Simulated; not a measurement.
# In4Ca4Au4, r2SCAN: a self-consistent calculation at fixed positions

Program: an electronic-structure code (development build), plane waves with its own PAW datasets. The cell is a slab in vacuum. It was generated, and needn't be a real material.

## Input

Lengths are in Å, energies in eV and positions fractional. Keys for the starting density, mixing and convergence are left out.

```yaml
crystal:
  lattice:
    - [8.270254, 0.0, 0.0]
    - [0.12668, 8.688929, 0.0]
    - [0.0, 0.0, 20.45510249]
  atoms:
    - { symbol: In, position: [0.041153, 0.149287, 0.43687233] }
    - { symbol: In, position: [0.520878, 0.138941, 0.55279007] }
    - { symbol: In, position: [0.421541, 0.523122, 0.52570617] }
    - { symbol: In, position: [0.935408, 0.765897, 0.462351] }
    - { symbol: Ca, position: [0.677932, 0.039708, 0.41554424] }
    - { symbol: Ca, position: [0.221953, 0.241958, 0.58445576] }
    - { symbol: Ca, position: [0.819294, 0.419278, 0.49088866] }
    - { symbol: Ca, position: [0.292604, 0.866871, 0.48455308] }
    - { symbol: Au, position: [0.391841, 0.245413, 0.44704685] }
    - { symbol: Au, position: [0.91494, 0.077146, 0.5342395] }
    - { symbol: Au, position: [0.138969, 0.607473, 0.53849803] }
    - { symbol: Au, position: [0.609216, 0.70852, 0.43644171] }
kpoints:
  mp_grid: { grid: [2, 2, 1], shift: [0.5, 0.0, 0.0] }
magnetization:
  spin_polarized: false
scf:
  occupations: { method: fermi_dirac, width: 0.0263 }
  lower_state_search: "off"
hamiltonian:
  pseudopotentials: { kind: paw }
  xc: r2scan
efield:
  axis: 3
  dipole_correction: true
basis:
  ecutwfc: 500
```

## Result

- Free energy: -82386.5488 eV per cell, -6865.5457 eV per atom (its zero depends on the PAW datasets)
- Energy extrapolated to zero smearing: -82386.5269 eV per cell
- Valence electrons: 168
- k-points at the start of the run: 2
- Spin: not polarised

Electrons near each atom are the smooth valence density's integral over a sphere (radii in Å: In 1.40, Ca 1.40, Au 1.40). The spheres may overlap, only waves up to 11 Å⁻¹ are summed, and the values aren't ionic charges.

| Atom | Electrons |
|---|---|
| In 1 | 11.66 |
| In 2 | 11.55 |
| In 3 | 11.56 |
| In 4 | 11.48 |
| Ca 5 | 8.38 |
| Ca 6 | 8.42 |
| Ca 7 | 8.31 |
| Ca 8 | 8.39 |
| Au 9 | 17.86 |
| Au 10 | 17.96 |
| Au 11 | 17.97 |
| Au 12 | 17.82 |

Long-wave Fourier components of the smooth valence density, as the integral over the cell of the density times exp(-iG·r), in electrons:

| h k l | d, Å | Re | Im |
|---|---|---|---|
| 0 0 1 | 20.455 | -157 | -8.17 |
| 0 0 2 | 10.228 | 128 | 13.9 |
| 0 1 0 | 8.689 | 9.16 | -11.6 |
| 1 0 0 | 8.269 | -1.68 | -8.16 |
| 0 1 1 | 7.997 | -1.99 | 4.81 |
| 0 1 -1 | 7.997 | -12.8 | 14.6 |
| 1 0 1 | 7.667 | 10.8 | 13.9 |
| 1 0 -1 | 7.667 | -9.55 | 2.04 |
| 0 0 3 | 6.818 | -88.1 | -15.7 |
| 0 1 2 | 6.622 | -6.64 | 3.76 |
| 0 1 -2 | 6.622 | 12.0 | -13.0 |
| 1 0 2 | 6.430 | -15.0 | -17.9 |
| 1 0 -2 | 6.430 | 19.5 | 3.26 |
| 1 1 0 | 6.034 | -0.83 | 19.6 |

This state isn't known to be the ground state.
